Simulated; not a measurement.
# Rh4Y2, PBEsol: a self-consistent calculation at fixed positions

Program: an electronic-structure code (development build), plane waves with its own PAW datasets. The cell matches entry 1523667 of the Crystallography Open Database, at 0.964 times its volume per atom.

## Input

Lengths are in Å, energies in eV and positions fractional. Keys for the starting density, mixing and convergence are left out.

```yaml
crystal:
  lattice:
    - [0.0, 3.70283972, 3.70283972]
    - [3.70283972, 0.0, 3.70283972]
    - [3.70283972, 3.70283972, 0.0]
  atoms:
    - { symbol: Rh, position: [0.625, 0.625, 0.625] }
    - { symbol: Rh, position: [0.125, 0.625, 0.625] }
    - { symbol: Rh, position: [0.625, 0.625, 0.125] }
    - { symbol: Rh, position: [0.625, 0.125, 0.625] }
    - { symbol: "Y", position: [0.0, 0.0, 0.0] }
    - { symbol: "Y", position: [0.25, 0.25, 0.25] }
kpoints:
  mp_grid: { grid: [4, 4, 4], shift: [0.0, 0.0, 0.0] }
magnetization:
  spin_polarized: false
scf:
  occupations: { method: fermi_dirac, width: 0.0858 }
  lower_state_search: "off"
hamiltonian:
  pseudopotentials: { kind: paw }
  xc: pbesol
basis:
  ecutwfc: 420
```

## Result

- Free energy: -32949.4146 eV per cell, -5491.5691 eV per atom (its zero depends on the PAW datasets)
- Energy extrapolated to zero smearing: -32949.3645 eV per cell
- Valence electrons: 90
- k-points at the start of the run: 8
- Spin: not polarised

Electrons near each atom are the smooth valence density's integral over a sphere (radii in Å: Rh 1.40, Y 1.40). The spheres may overlap, only waves up to 11 Å⁻¹ are summed, and the values aren't ionic charges.

| Atom | Electrons |
|---|---|
| Rh 1 | 16.49 |
| Rh 2 | 16.49 |
| Rh 3 | 16.49 |
| Rh 4 | 16.49 |
| Y 5 | 9.03 |
| Y 6 | 9.03 |

Long-wave Fourier components of the smooth valence density, as its integral over the cell times exp(-iG·r), in electrons:

| h k l | d, Å | Re | Im |
|---|---|---|---|
| 0 1 0 | 4.276 | -11.6 | 11.6 |
| 1 0 0 | 4.276 | -11.6 | 11.6 |
| 0 0 1 | 4.276 | -11.6 | 11.6 |
| 1 1 1 | 4.276 | -11.6 | -11.6 |
| 1 -1 0 | 2.618 | 8.71 | 0.00 |
| 0 1 -1 | 2.618 | 8.71 | 0.00 |
| 1 0 -1 | 2.618 | 8.71 | 0.00 |
| 1 2 1 | 2.618 | 8.71 | 0.00 |
| 2 1 1 | 2.618 | 8.71 | 0.00 |
| 1 1 2 | 2.618 | 8.71 | 0.00 |
| 0 2 1 | 2.233 | 14.5 | 14.5 |
| 2 0 1 | 2.233 | 14.5 | 14.5 |
| 0 1 2 | 2.233 | 14.5 | 14.5 |
| 1 0 2 | 2.233 | 14.5 | 14.5 |

This state isn't known to be the ground state.
